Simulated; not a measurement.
# H2S, PBEsol with spin-orbit coupling: a self-consistent calculation at fixed positions

Program: an electronic-structure code (development build), plane waves with its own PAW datasets. The cell is strained, with displaced atoms. It was generated, and needn't be a real material.

## Input

Lengths are in Å, energies in eV and positions fractional. Keys for the starting density, mixing and convergence are left out.

```yaml
crystal:
  lattice:
    - [0.066667, 2.821224, 2.81468]
    - [2.784576, 0.063534, 2.817814]
    - [2.805124, 2.844905, 0.042986]
  atoms:
    - { symbol: H, position: [0.221139, 0.187725, 0.298065] }
    - { symbol: H, position: [0.704094, 0.772848, 0.798914] }
    - { symbol: S, position: [0.992511, 0.019162, 0.005811] }
kpoints:
  mp_grid: { grid: [6, 6, 6], shift: [0.5, 0.5, 0.0] }
magnetization:
  noncollinear: true
  spin_orbit: true
scf:
  occupations: { method: cold, width: 0.0155 }
hamiltonian:
  pseudopotentials: { kind: paw_fr }
  xc: pbesol
basis:
  ecutwfc: 420
```

## Result

- Free energy: -912.5817 eV per cell, -304.1939 eV per atom (its zero depends on the PAW datasets)
- Energy extrapolated to zero smearing: -912.5817 eV per cell
- Valence electrons: 8
- k-points at the start of the run: 108
- Spin: spinor wavefunctions, with every site's spin moment under 0.01 μB

Electrons near each atom are the smooth valence density's integral over a sphere (radii in Å: H 0.66, S 1.32). The spheres may overlap, only waves up to 11 Å⁻¹ are summed, and the values aren't ionic charges.

| Atom | Electrons |
|---|---|
| H 1 | 0.38 |
| H 2 | 0.38 |
| S 3 | 4.85 |

Long-wave Fourier components of the smooth valence density, as the integral over the cell of the density times exp(-iG·r), in electrons:

| h k l | d, Å | Re | Im |
|---|---|---|---|
| 1 1 1 | 3.283 | 2.64 | -0.34 |
| 0 0 1 | 3.217 | 2.79 | -0.09 |
| 0 1 0 | 3.185 | 2.99 | -0.30 |
| 1 0 0 | 3.180 | 2.69 | 0.10 |
| 1 0 1 | 2.800 | 1.26 | 0.09 |
| 1 1 0 | 2.794 | 1.32 | -0.54 |
| 0 1 1 | 2.760 | 1.23 | -0.16 |
| 1 1 2 | 1.997 | 1.25 | -0.25 |
| 2 1 1 | 1.992 | 1.25 | 0.15 |
| 1 2 1 | 1.980 | 1.15 | -0.04 |
| 0 1 -1 | 1.964 | 1.13 | 0.19 |
| 1 0 -1 | 1.948 | 1.09 | 0.36 |
| 1 -1 0 | 1.936 | 1.10 | 0.16 |
| 2 1 2 | 1.710 | 0.35 | 0.00 |

This state isn't known to be the ground state.
